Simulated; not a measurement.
# Cu4O2Cl4, PBE0: a self-consistent calculation at fixed positions

Program: an electronic-structure code (development build), plane waves with its own PAW datasets. The cell matches entry 2002180 of the Crystallography Open Database, at 1.004 times its volume per atom.

## Input

Lengths are in Å, energies in eV and positions fractional. Keys for the starting density, mixing and convergence are left out.

```yaml
crystal:
  lattice:
    - [0.0, 4.807161, 3.735399]
    - [0.0, -4.807161, 3.735399]
    - [4.855217, 0.0, -3.735399]
  atoms:
    - { symbol: Cu, position: [0.0, 0.0, 0.0] }
    - { symbol: Cu, position: [0.5, 0.0, 0.5] }
    - { symbol: Cu, position: [0.5, 0.0, 0.0] }
    - { symbol: Cu, position: [0.5, 0.5, 0.5] }
    - { symbol: O, position: [0.375, 0.125, 0.25] }
    - { symbol: O, position: [0.625, 0.875, 0.75] }
    - { symbol: Cl, position: [0.074, 0.824, 0.648] }
    - { symbol: Cl, position: [0.676, 0.426, 0.852] }
    - { symbol: Cl, position: [0.926, 0.176, 0.352] }
    - { symbol: Cl, position: [0.324, 0.574, 0.148] }
kpoints:
  mp_grid: { grid: [2, 2, 2], shift: [0, 0, 0] }
magnetization:
  spin_polarized: false
scf:
  occupations: { method: fermi_dirac, width: 0.1063 }
hamiltonian:
  pseudopotentials: { kind: paw }
  xc: pbe0
basis:
  ecutwfc: 420
```

## Result

The hybrid ran on the mesh above. Its free energy and density were then corrected to a 4×4×4 mesh, by adding the change that a PBE run showed between the two meshes.

- Free energy: -31952.0949 eV per cell, -3195.2095 eV per atom (its zero depends on the PAW datasets)
- Valence electrons: 116
- k-points at the start of the run: 5
- Spin: not polarised

Electrons near each atom are the smooth valence density's integral over a sphere (radii in Å: Cu 1.40, O 0.95, Cl 1.28). The spheres may overlap, only waves up to 11 Å⁻¹ are summed, and the values aren't ionic charges.

| Atom | Electrons |
|---|---|
| Cu 1 | 18.79 |
| Cu 2 | 18.79 |
| Cu 3 | 18.79 |
| Cu 4 | 18.79 |
| O 5 | 5.67 |
| O 6 | 5.67 |
| Cl 7 | 6.23 |
| Cl 8 | 6.23 |
| Cl 9 | 6.23 |
| Cl 10 | 6.23 |

Long-wave Fourier components of the smooth valence density, as the integral over the cell of the density times exp(-iG·r), in electrons:

| h k l | d, Å | Re | Im |
|---|---|---|---|
| 0 1 0 | 5.042 | 36.7 | 0.00 |
| 0 1 -1 | 5.042 | 36.7 | 0.00 |
| 1 0 0 | 5.042 | -36.7 | 0.00 |
| 1 0 -1 | 5.042 | 36.7 | 0.00 |
| 1 -1 1 | 3.416 | 3.67 | 0.00 |
| 1 -1 -1 | 3.416 | -3.67 | 0.00 |
| 1 1 0 | 2.961 | 2.20 | 0.00 |
| 1 1 -2 | 2.961 | -2.20 | 0.00 |
| 0 2 -1 | 2.950 | 22.4 | 0.00 |
| 2 0 -1 | 2.950 | -22.4 | 0.00 |
| 0 1 1 | 2.838 | 14.8 | 0.00 |
| 0 1 -2 | 2.838 | 14.8 | 0.00 |
| 1 0 1 | 2.838 | 14.8 | 0.00 |
| 1 0 -2 | 2.838 | -14.8 | 0.00 |

This state isn't known to be the ground state.
